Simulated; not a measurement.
# F12K2Nb2, BLYP: a self-consistent calculation at fixed positions

Program: an electronic-structure code (development build), plane waves with its own PAW datasets. The cell is strained, with displaced atoms. It was generated, and needn't be a real material.

## Input

Lengths are in Å, energies in eV and positions fractional. Keys for the starting density, mixing and convergence are left out.

```yaml
crystal:
  lattice:
    - [5.278976, 0.013501, -0.055147]
    - [0.013501, 5.28588, -0.009388]
    - [-0.106994, -0.018213, 10.19713]
  atoms:
    - { symbol: F, position: [0.288801, 0.143368, 0.109119] }
    - { symbol: F, position: [0.124969, 0.720937, 0.887603] }
    - { symbol: F, position: [0.75607, 0.851428, 0.115037] }
    - { symbol: F, position: [0.860632, 0.297501, 0.886064] }
    - { symbol: F, position: [0.71087, 0.149792, 0.62026] }
    - { symbol: F, position: [0.856662, 0.707998, 0.416431] }
    - { symbol: F, position: [0.278978, 0.86717, 0.6266] }
    - { symbol: F, position: [0.126233, 0.298595, 0.366868] }
    - { symbol: F, position: [0.29743, 0.677562, 0.245987] }
    - { symbol: F, position: [0.700404, 0.719642, 0.731737] }
    - { symbol: F, position: [0.708508, 0.288514, 0.249423] }
    - { symbol: F, position: [0.273165, 0.276206, 0.753852] }
    - { symbol: K, position: [0.493346, 0.49951, 0.997585] }
    - { symbol: K, position: [0.486339, 0.50067, 0.508445] }
    - { symbol: Nb, position: [0.976735, 0.018176, 0.267589] }
    - { symbol: Nb, position: [0.006, 0.031383, 0.747679] }
kpoints:
  mp_grid: { grid: [4, 4, 2], shift: [0.5, 0.0, 0.5] }
magnetization:
  spin_polarized: false
scf:
  occupations: { method: fermi_dirac, width: 0.0344 }
  lower_state_search: "off"
hamiltonian:
  pseudopotentials: { kind: paw }
  xc: blyp
basis:
  ecutwfc: 420
```

## Result

- Free energy: -21957.1536 eV per cell, -1372.3221 eV per atom (its zero depends on the PAW datasets)
- Energy extrapolated to zero smearing: -21957.1536 eV per cell
- Valence electrons: 128
- k-points at the start of the run: 16
- Spin: not polarised

Electrons near each atom are the smooth valence density's integral over a sphere (radii in Å: F 0.96, K 1.40, Nb 1.40). The spheres may overlap, only waves up to 11 Å⁻¹ are summed, and the values aren't ionic charges.

| Atom | Electrons |
|---|---|
| F 1 | 6.57 |
| F 2 | 6.59 |
| F 3 | 6.60 |
| F 4 | 6.62 |
| F 5 | 6.63 |
| F 6 | 6.59 |
| F 7 | 6.63 |
| F 8 | 6.66 |
| F 9 | 6.57 |
| F 10 | 6.61 |
| F 11 | 6.62 |
| F 12 | 6.68 |
| K 13 | 7.85 |
| K 14 | 7.86 |
| Nb 15 | 10.81 |
| Nb 16 | 10.93 |

Long-wave Fourier components of the smooth valence density, as its integral over the cell times exp(-iG·r), in electrons:

| h k l | d, Å | Re | Im |
|---|---|---|---|
| 0 0 1 | 10.195 | -1.24 | 1.76 |
| 0 1 0 | 5.286 | 7.35 | -3.21 |
| 1 0 0 | 5.278 | 11.7 | 0.91 |
| 0 0 2 | 5.098 | -23.8 | -1.24 |
| 1 0 -1 | 4.728 | -1.14 | -1.69 |
| 0 1 -1 | 4.699 | 0.35 | -3.89 |
| 0 1 1 | 4.686 | -1.23 | 1.06 |
| 1 0 1 | 4.648 | 1.25 | -2.49 |
| 1 1 0 | 3.744 | 21.5 | -0.18 |
| 1 -1 0 | 3.725 | 23.3 | 3.14 |
| 1 0 -2 | 3.706 | -19.7 | -20.1 |
| 0 1 -2 | 3.676 | -22.6 | 24.3 |
| 0 1 2 | 3.663 | -18.1 | -12.8 |
| 1 0 2 | 3.629 | -17.6 | 22.9 |

This state isn't known to be the ground state.
